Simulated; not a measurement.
# Sb2Al2Sr3, a composed functional: a self-consistent calculation at fixed positions

Program: an electronic-structure code (development build), plane waves with its own PAW datasets. The cell is a known structure type with other elements put in, then strained and with its atoms displaced. It was generated, and needn't be a real material.

## Input

Lengths are in Å, energies in eV and positions fractional. Keys for the starting density, mixing and convergence are left out.

```yaml
crystal:
  lattice:
    - [-0.069294, -0.064111, 4.779035]
    - [4.725671, 0.111936, -0.062581]
    - [2.645609, 9.610815, -2.549154]
  atoms:
    - { symbol: Sb, position: [0.3609, 0.567642, 0.729898] }
    - { symbol: Sb, position: [0.585138, 0.288582, 0.267176] }
    - { symbol: Al, position: [0.366402, 0.101008, 0.85764] }
    - { symbol: Al, position: [0.582662, 0.951366, 0.156485] }
    - { symbol: Sr, position: [0.048695, 0.472273, 0.016025] }
    - { symbol: Sr, position: [0.174051, 0.850149, 0.366784] }
    - { symbol: Sr, position: [0.757056, 0.189513, 0.652382] }
kpoints:
  mp_grid: { grid: [3, 3, 1], shift: [0, 0, 0] }
magnetization:
  spin_polarized: false
scf:
  occupations: { method: fermi_dirac }
hamiltonian:
  pseudopotentials: { kind: paw }
  xc:
    exchange: pbe
    correlation: pbe
    exx: [{ coeff: 0.171, omega: 0.682 }, { coeff: 0.131 }]
basis:
  ecutwfc: 420
```

## Result

The hybrid ran on the mesh above. Its free energy and density were then corrected to a 4×4×2 mesh, by adding the change that a PBE run showed between the two meshes.

- Free energy: -24687.7197 eV per cell, -3526.8171 eV per atom (its zero depends on the PAW datasets)
- Valence electrons: 66
- k-points at the start of the run: 5
- Spin: not polarised

Electrons near each atom are the smooth valence density's integral over a sphere (radii in Å: Sb 1.40, Al 1.40, Sr 1.40). The spheres may overlap, only waves up to 11 Å⁻¹ are summed, and the values aren't ionic charges.

| Atom | Electrons |
|---|---|
| Sb 1 | 13.39 |
| Sb 2 | 13.44 |
| Al 3 | 2.33 |
| Al 4 | 2.36 |
| Sr 5 | 8.04 |
| Sr 6 | 8.09 |
| Sr 7 | 8.08 |

Long-wave Fourier components of the smooth valence density, as its integral over the cell times exp(-iG·r), in electrons:

| h k l | d, Å | Re | Im |
|---|---|---|---|
| 0 0 1 | 9.512 | -2.41 | -0.40 |
| 0 0 2 | 4.756 | -20.5 | -1.36 |
| 1 0 -1 | 4.661 | -1.32 | -1.89 |
| 0 1 1 | 4.635 | -13.3 | -9.31 |
| 1 0 0 | 4.605 | -10.0 | -4.75 |
| 0 1 0 | 4.529 | -10.7 | -8.97 |
| 0 1 2 | 3.879 | -1.25 | 10.7 |
| 1 0 -2 | 3.864 | 12.9 | -1.90 |
| 1 0 1 | 3.769 | 10.3 | -1.22 |
| 0 1 -1 | 3.700 | -0.51 | 6.68 |
| 1 -1 -1 | 3.403 | 22.1 | -0.24 |
| 1 1 0 | 3.313 | 18.9 | 12.8 |
| 1 -1 -2 | 3.260 | -14.6 | -0.06 |
| 0 0 3 | 3.171 | 18.8 | -2.72 |

This state isn't known to be the ground state.
